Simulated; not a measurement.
# Sr2Co4As8, PBE: a self-consistent calculation at fixed positions

Program: an electronic-structure code (development build), plane waves with its own PAW datasets. The cell is disordered. It was generated, and needn't be a real material.

## Input

Lengths are in Å, energies in eV and positions fractional. Keys for the starting density, mixing and convergence are left out.

```yaml
crystal:
  lattice:
    - [7.071441, 0.416832, -1.75394]
    - [-0.281242, 6.465211, -1.360861]
    - [-1.051075, -0.010544, 6.360548]
  atoms:
    - { symbol: Sr, position: [0.105471, 0.251036, 0.494091] }
    - { symbol: Sr, position: [0.92122, 0.00158, 0.796254] }
    - { symbol: Co, position: [0.668374, 0.320654, 0.295492] }
    - { symbol: Co, position: [0.232016, 0.362869, 0.13224] }
    - { symbol: Co, position: [0.23924, 0.882187, 0.226371] }
    - { symbol: Co, position: [0.572228, 0.6963, 0.277845] }
    - { symbol: As, position: [0.564453, 0.157086, 0.885385] }
    - { symbol: As, position: [0.792683, 0.921608, 0.185539] }
    - { symbol: As, position: [0.984181, 0.55473, 0.828067] }
    - { symbol: As, position: [0.864842, 0.532917, 0.157081] }
    - { symbol: As, position: [0.503944, 0.158498, 0.485723] }
    - { symbol: As, position: [0.355353, 0.89045, 0.905927] }
    - { symbol: As, position: [0.447789, 0.518609, 0.847247] }
    - { symbol: As, position: [0.12204, 0.754562, 0.500524] }
kpoints:
  mp_grid: { grid: [3, 3, 3], shift: [0.0, 0.0, 0.5] }
magnetization:
  spin_polarized: false
scf:
  occupations: { method: fermi_dirac }
  lower_state_search: "off"
hamiltonian:
  pseudopotentials: { kind: paw }
  xc: pbe
basis:
  ecutwfc: 420
```

## Result

- Free energy: -66437.9356 eV per cell, -4745.5668 eV per atom (its zero depends on the PAW datasets)
- Energy extrapolated to zero smearing: -66437.6666 eV per cell
- Valence electrons: 208
- k-points at the start of the run: 14
- Spin: not polarised

Electrons near each atom are the smooth valence density's integral over a sphere (radii in Å: Sr 1.40, Co 1.39, As 1.40). The spheres may overlap, only waves up to 11 Å⁻¹ are summed, and the values aren't ionic charges.

| Atom | Electrons |
|---|---|
| Sr 1 | 8.23 |
| Sr 2 | 8.18 |
| Co 3 | 16.53 |
| Co 4 | 16.14 |
| Co 5 | 16.43 |
| Co 6 | 16.38 |
| As 7 | 14.27 |
| As 8 | 14.04 |
| As 9 | 13.91 |
| As 10 | 14.10 |
| As 11 | 14.09 |
| As 12 | 14.17 |
| As 13 | 14.03 |
| As 14 | 14.13 |

Long-wave Fourier components of the smooth valence density, as its integral over the cell times exp(-iG·r), in electrons:

| h k l | d, Å | Re | Im |
|---|---|---|---|
| 1 0 0 | 6.703 | -16.9 | -6.19 |
| 0 1 0 | 6.482 | -4.44 | 5.88 |
| 0 0 1 | 5.816 | 20.9 | -35.7 |
| 1 0 -1 | 5.612 | -19.0 | -3.72 |
| 0 1 -1 | 4.801 | -15.7 | 2.79 |
| 1 -1 0 | 4.696 | -22.4 | -24.5 |
| 1 1 -1 | 4.647 | 7.27 | -5.44 |
| 1 1 0 | 4.623 | 1.26 | 11.5 |
| 0 1 1 | 3.973 | -2.73 | 6.88 |
| 1 -1 -1 | 3.928 | 5.14 | 23.4 |
| 1 0 1 | 3.730 | 8.37 | 3.42 |
| 2 0 -1 | 3.570 | 11.0 | -16.7 |
| 1 -1 1 | 3.430 | -0.06 | 1.47 |
| 2 0 0 | 3.351 | 3.59 | -11.2 |

This state isn't known to be the ground state.
